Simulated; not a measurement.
# I6PtCs2, r2SCAN: a self-consistent calculation at fixed positions

Program: an electronic-structure code (development build), plane waves with its own PAW datasets. The cell is a crystal's, with a point defect. It was generated, and needn't be a real material.

## Input

Lengths are in Å, energies in eV and positions fractional. Keys for the starting density, mixing and convergence are left out.

```yaml
crystal:
  lattice:
    - [-0.048594, 5.500044, 5.438259]
    - [5.442486, 0.00359, 5.386075]
    - [5.477834, 5.483206, -0.031757]
  atoms:
    - { symbol: I, position: [0.252502, 0.247691, 0.742852] }
    - { symbol: Pt, position: [0.726976, 0.746003, 0.276661] }
    - { symbol: I, position: [0.749917, 0.27589, 0.223202] }
    - { symbol: I, position: [0.284096, 0.773524, 0.730335] }
    - { symbol: I, position: [0.23219, 0.761127, 0.262897] }
    - { symbol: I, position: [0.732633, 0.261364, 0.748359] }
    - { symbol: Cs, position: [0.23009, 0.236754, 0.256103] }
    - { symbol: Cs, position: [0.766343, 0.722803, 0.780848] }
    - { symbol: I, position: [0.987309, 0.993746, 0.009652] }
kpoints:
  mp_grid: { grid: [3, 3, 3], shift: [0.0, 0.5, 0.5] }
magnetization:
  spin_polarized: false
scf:
  occupations: { method: fermi_dirac }
  lower_state_search: "off"
hamiltonian:
  pseudopotentials: { kind: paw }
  xc: r2scan
basis:
  ecutwfc: 500
```

## Result

- Free energy: -69078.2321 eV per cell, -7675.3591 eV per atom (its zero depends on the PAW datasets)
- Energy extrapolated to zero smearing: -69078.2000 eV per cell
- Valence electrons: 138
- k-points at the start of the run: 14
- Spin: not polarised

Electrons near each atom are the smooth valence density's integral over a sphere (radii in Å: I 1.40, Pt 1.40, Cs 1.40). The spheres may overlap, only waves up to 11 Å⁻¹ are summed, and the values aren't ionic charges.

| Atom | Electrons |
|---|---|
| I 1 | 15.18 |
| Pt 2 | 16.74 |
| I 3 | 15.14 |
| I 4 | 15.13 |
| I 5 | 15.12 |
| I 6 | 15.10 |
| Cs 7 | 6.70 |
| Cs 8 | 6.70 |
| I 9 | 15.09 |

Long-wave Fourier components of the smooth valence density, as the integral over the cell of the density times exp(-iG·r), in electrons:

| h k l | d, Å | Re | Im |
|---|---|---|---|
| 1 0 0 | 6.358 | 10.5 | 2.49 |
| 0 0 1 | 6.332 | 11.7 | -1.73 |
| 1 1 1 | 6.283 | 15.6 | 1.52 |
| 0 1 0 | 6.277 | 13.6 | 1.61 |
| 1 0 1 | 5.490 | 31.4 | 0.58 |
| 0 1 1 | 5.484 | 30.9 | -4.52 |
| 1 1 0 | 5.428 | 27.8 | -8.73 |
| 1 0 -1 | 3.888 | -3.79 | 9.20 |
| 1 -1 0 | 3.884 | -2.22 | -4.90 |
| 1 1 2 | 3.875 | -2.62 | -1.89 |
| 2 1 1 | 3.867 | -6.09 | -8.25 |
| 0 1 -1 | 3.853 | -6.00 | -5.04 |
| 1 2 1 | 3.828 | -4.00 | 6.34 |
| 1 -1 -1 | 3.321 | 9.08 | 1.61 |

This state isn't known to be the ground state.
